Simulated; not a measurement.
# Sn2As4Zn2, r2SCAN: a self-consistent calculation at fixed positions

Program: an electronic-structure code (development build), plane waves with its own PAW datasets. The cell is strained, with displaced atoms. It was generated, and needn't be a real material.

## Input

Lengths are in Å, energies in eV and positions fractional. Keys for the starting density, mixing and convergence are left out.

```yaml
crystal:
  lattice:
    - [-0.179041, 5.820702, 0.025302]
    - [5.940306, -0.179041, 0.009777]
    - [2.870856, 2.795529, -5.665774]
  atoms:
    - { symbol: Sn, position: [0.422275, 0.515718, 0.042714] }
    - { symbol: Sn, position: [0.253644, 0.753956, 0.528376] }
    - { symbol: As, position: [0.367231, 0.382552, 0.725766] }
    - { symbol: As, position: [0.653844, 0.043907, 0.315819] }
    - { symbol: As, position: [0.923406, 0.873183, 0.71074] }
    - { symbol: As, position: [0.101327, 0.624892, 0.26806] }
    - { symbol: Zn, position: [0.972385, 0.96007, 0.030786] }
    - { symbol: Zn, position: [0.767955, 0.24593, 0.463344] }
kpoints:
  mp_grid: { grid: [4, 4, 3], shift: [0.0, 0.5, 0.5] }
magnetization:
  spin_polarized: false
scf:
  occupations: { method: fermi_dirac, width: 0.0168 }
  lower_state_search: "off"
hamiltonian:
  pseudopotentials: { kind: paw }
  xc: r2scan
basis:
  ecutwfc: 500
```

## Result

- Free energy: -38183.8552 eV per cell, -4772.9819 eV per atom (its zero depends on the PAW datasets)
- Energy extrapolated to zero smearing: -38183.8552 eV per cell
- Valence electrons: 112
- k-points at the start of the run: 24
- Spin: not polarised

Electrons near each atom are the smooth valence density's integral over a sphere (radii in Å: Sn 1.40, As 1.40, Zn 1.40). The spheres may overlap, only waves up to 11 Å⁻¹ are summed, and the values aren't ionic charges.

| Atom | Electrons |
|---|---|
| Sn 1 | 12.29 |
| Sn 2 | 12.83 |
| As 3 | 14.16 |
| As 4 | 14.52 |
| As 5 | 14.38 |
| As 6 | 14.50 |
| Zn 7 | 11.31 |
| Zn 8 | 11.59 |

Long-wave Fourier components of the smooth valence density, as the integral over the cell of the density times exp(-iG·r), in electrons:

| h k l | d, Å | Re | Im |
|---|---|---|---|
| 0 0 1 | 5.683 | -12.2 | -4.74 |
| 0 1 0 | 5.267 | 2.19 | 10.7 |
| 0 1 1 | 5.251 | -4.29 | 0.07 |
| 1 0 0 | 5.194 | 7.10 | -4.97 |
| 1 0 1 | 5.156 | 8.99 | -6.39 |
| 1 -1 0 | 4.284 | 0.64 | 9.56 |
| 1 1 1 | 4.031 | 0.17 | 2.44 |
| 1 -1 -1 | 3.427 | 25.5 | -35.3 |
| 1 -1 1 | 3.415 | 42.4 | 37.0 |
| 1 1 0 | 3.301 | 31.8 | 47.5 |
| 1 1 2 | 3.274 | 33.0 | -41.8 |
| 0 1 -1 | 3.199 | -5.78 | 4.35 |
| 0 1 2 | 3.188 | 12.3 | 3.52 |
| 1 0 -1 | 3.187 | -6.71 | -4.48 |

This state isn't known to be the ground state.
